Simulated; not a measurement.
# Al4Pt2Si2Ru4Bi2Ga2, a composed functional: a self-consistent calculation at fixed positions

Program: an electronic-structure code (development build), plane waves with its own PAW datasets. The cell is a stack of two films. It was generated, and needn't be a real material.

## Input

Lengths are in Å, energies in eV and positions fractional. Keys for the starting density, mixing and convergence are left out.

```yaml
crystal:
  lattice:
    - [4.320444, 0.075699, 0.015526]
    - [2.094664, -3.73919, -0.046038]
    - [0.057124, 0.22857, 16.42507]
  atoms:
    - { symbol: Al, position: [0.770715, 0.054652, 0.417097] }
    - { symbol: Al, position: [0.096857, 0.397594, 0.191823] }
    - { symbol: Al, position: [0.769012, 0.066993, 0.115159] }
    - { symbol: Al, position: [0.126018, 0.354053, 0.345611] }
    - { symbol: Pt, position: [0.769357, 0.040629, 0.267432] }
    - { symbol: Pt, position: [0.127939, 0.351483, 0.038869] }
    - { symbol: Si, position: [0.427953, 0.706627, 0.266454] }
    - { symbol: Si, position: [0.425554, 0.709428, 0.043383] }
    - { symbol: Ru, position: [0.127208, 0.962597, 0.563867] }
    - { symbol: Ru, position: [0.452456, 0.304561, 0.823903] }
    - { symbol: Ru, position: [0.7854, 0.641029, 0.693485] }
    - { symbol: Ru, position: [0.105563, 0.963061, 0.956456] }
    - { symbol: Bi, position: [0.436945, 0.305246, 0.635772] }
    - { symbol: Bi, position: [0.766257, 0.638239, 0.88628] }
    - { symbol: Ga, position: [0.759145, 0.662386, 0.493232] }
    - { symbol: Ga, position: [0.09823, 0.002474, 0.761874] }
kpoints:
  mp_grid: { grid: [5, 5, 2], shift: [0.5, 0.0, 0.0] }
magnetization:
  spin_polarized: false
scf:
  occupations: { method: fermi_dirac, width: 0.0206 }
  lower_state_search: "off"
hamiltonian:
  pseudopotentials: { kind: paw }
  xc: { exchange: { b88: 0.82, rpw86: 0.18 }, correlation: lyp }
basis:
  ecutwfc: 420
```

## Result

- Free energy: -84601.9132 eV per cell, -5287.6196 eV per atom (its zero depends on the PAW datasets)
- Energy extrapolated to zero smearing: -84601.9075 eV per cell
- Valence electrons: 176
- k-points at the start of the run: 26
- Spin: not polarised

Electrons near each atom are the smooth valence density's integral over a sphere (radii in Å: Al 1.40, Pt 1.40, Si 1.40, Ru 1.40, Bi 1.40, Ga 1.40). The spheres may overlap, only waves up to 11 Å⁻¹ are summed, and the values aren't ionic charges.

| Atom | Electrons |
|---|---|
| Al 1 | 2.41 |
| Al 2 | 2.35 |
| Al 3 | 2.27 |
| Al 4 | 2.24 |
| Pt 5 | 17.37 |
| Pt 6 | 17.66 |
| Si 7 | 3.54 |
| Si 8 | 4.61 |
| Ru 9 | 15.12 |
| Ru 10 | 15.22 |
| Ru 11 | 15.18 |
| Ru 12 | 16.11 |
| Bi 13 | 13.11 |
| Bi 14 | 13.16 |
| Ga 15 | 12.24 |
| Ga 16 | 12.14 |

Long-wave Fourier components of the smooth valence density, as its integral over the cell times exp(-iG·r), in electrons:

| h k l | d, Å | Re | Im |
|---|---|---|---|
| 0 0 1 | 16.420 | 9.39 | 37.0 |
| 0 0 2 | 8.210 | -0.03 | -2.83 |
| 0 0 3 | 5.473 | 10.6 | 19.7 |
| 0 0 4 | 4.105 | 24.2 | -15.1 |
| 1 0 0 | 3.806 | 18.8 | 5.26 |
| 0 1 0 | 3.774 | 10.9 | -2.14 |
| 1 0 1 | 3.724 | 19.0 | -19.5 |
| 0 1 -1 | 3.701 | -1.29 | -4.08 |
| 1 1 0 | 3.693 | -5.54 | -1.88 |
| 1 0 -1 | 3.692 | -0.83 | -13.5 |
| 0 1 1 | 3.656 | -7.47 | -21.6 |
| 1 1 -1 | 3.610 | -13.6 | -0.74 |
| 1 1 1 | 3.597 | 8.05 | -3.47 |
| 1 0 2 | 3.479 | 4.88 | -22.6 |

This state isn't known to be the ground state.
